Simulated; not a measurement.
# Rh2O6Y2, PBE +U: a self-consistent calculation at fixed positions

Program: an electronic-structure code (development build), plane waves with its own PAW datasets. The cell is a known structure type with other elements put in, at an estimated volume. It was generated, and needn't be a real material.

## Input

Lengths are in Å, energies in eV and positions fractional. Keys for the starting density, mixing and convergence are left out.

```yaml
crystal:
  lattice:
    - [4.15093209, 0.0, 0.0]
    - [0.0, 4.15093209, 0.0]
    - [0.0, 0.0, 8.30186419]
  symmetry: { detect: false, time_reversal: true }
  atoms:
    - { symbol: Rh, position: [0.0, 0.0, 0.0], spin: 4.0 }
    - { symbol: Rh, position: [0.0, 0.0, 0.5], spin: -4.0 }
    - { symbol: O, position: [0.5, 0.0, 0.0] }
    - { symbol: O, position: [0.5, 0.0, 0.5] }
    - { symbol: O, position: [0.0, 0.5, 0.0] }
    - { symbol: O, position: [0.0, 0.5, 0.5] }
    - { symbol: O, position: [0.0, 0.0, 0.25] }
    - { symbol: O, position: [0.0, 0.0, 0.75] }
    - { symbol: "Y", position: [0.5, 0.5, 0.25] }
    - { symbol: "Y", position: [0.5, 0.5, 0.75] }
kpoints:
  mp_grid: { grid: [4, 4, 2], shift: [0.5, 0.5, 0.0] }
magnetization:
  spin_polarized: true
scf:
  occupations: { method: fermi_dirac }
hamiltonian:
  pseudopotentials: { kind: paw }
  xc: pbe
  hubbard:
    projectors: all-electron-ortho-atomic
    sites: [{ species: Rh, l: d, u_eff: 3.08 }]
basis:
  ecutwfc: 420
```

## Result

- Free energy: -23904.0892 eV per cell, -2390.4089 eV per atom (its zero depends on the PAW datasets)
- Energy extrapolated to zero smearing: -23904.0829 eV per cell
- Valence electrons: 92
- k-points at the start of the run: 16
- Spin: collinear, with every site's spin moment under 0.01 μB

Electrons near each atom are the smooth valence density's integral over a sphere (radii in Å: Rh 1.40, O 0.95, Y 1.40). The spheres may overlap, only waves up to 11 Å⁻¹ are summed, and the values aren't ionic charges.

| Atom | Electrons |
|---|---|
| Rh 1 | 16.40 |
| Rh 2 | 16.40 |
| O 3 | 5.58 |
| O 4 | 5.58 |
| O 5 | 5.58 |
| O 6 | 5.58 |
| O 7 | 5.58 |
| O 8 | 5.58 |
| Y 9 | 8.41 |
| Y 10 | 8.41 |

Long-wave Fourier components of the smooth valence density, as the integral over the cell of the density times exp(-iG·r), in electrons:

| h k l | d, Å | Re | Im |
|---|---|---|---|
| 0 0 2 | 4.151 | 22.7 | 0.00 |
| 0 1 0 | 4.151 | 22.7 | 0.00 |
| 1 0 0 | 4.151 | 22.7 | 0.00 |
| 0 1 2 | 2.935 | 21.8 | 0.00 |
| 0 1 -2 | 2.935 | 21.8 | 0.00 |
| 1 0 2 | 2.935 | 21.8 | 0.00 |
| 1 0 -2 | 2.935 | 21.8 | 0.00 |
| 1 1 0 | 2.935 | 21.8 | 0.00 |
| 1 -1 0 | 2.935 | 21.8 | 0.00 |
| 1 1 2 | 2.397 | -13.0 | 0.00 |
| 1 1 -2 | 2.397 | -13.0 | 0.00 |
| 1 -1 2 | 2.397 | -13.0 | 0.00 |
| 1 -1 -2 | 2.397 | -13.0 | 0.00 |
| 0 0 4 | 2.075 | 38.9 | 0.00 |

This state isn't known to be the ground state.
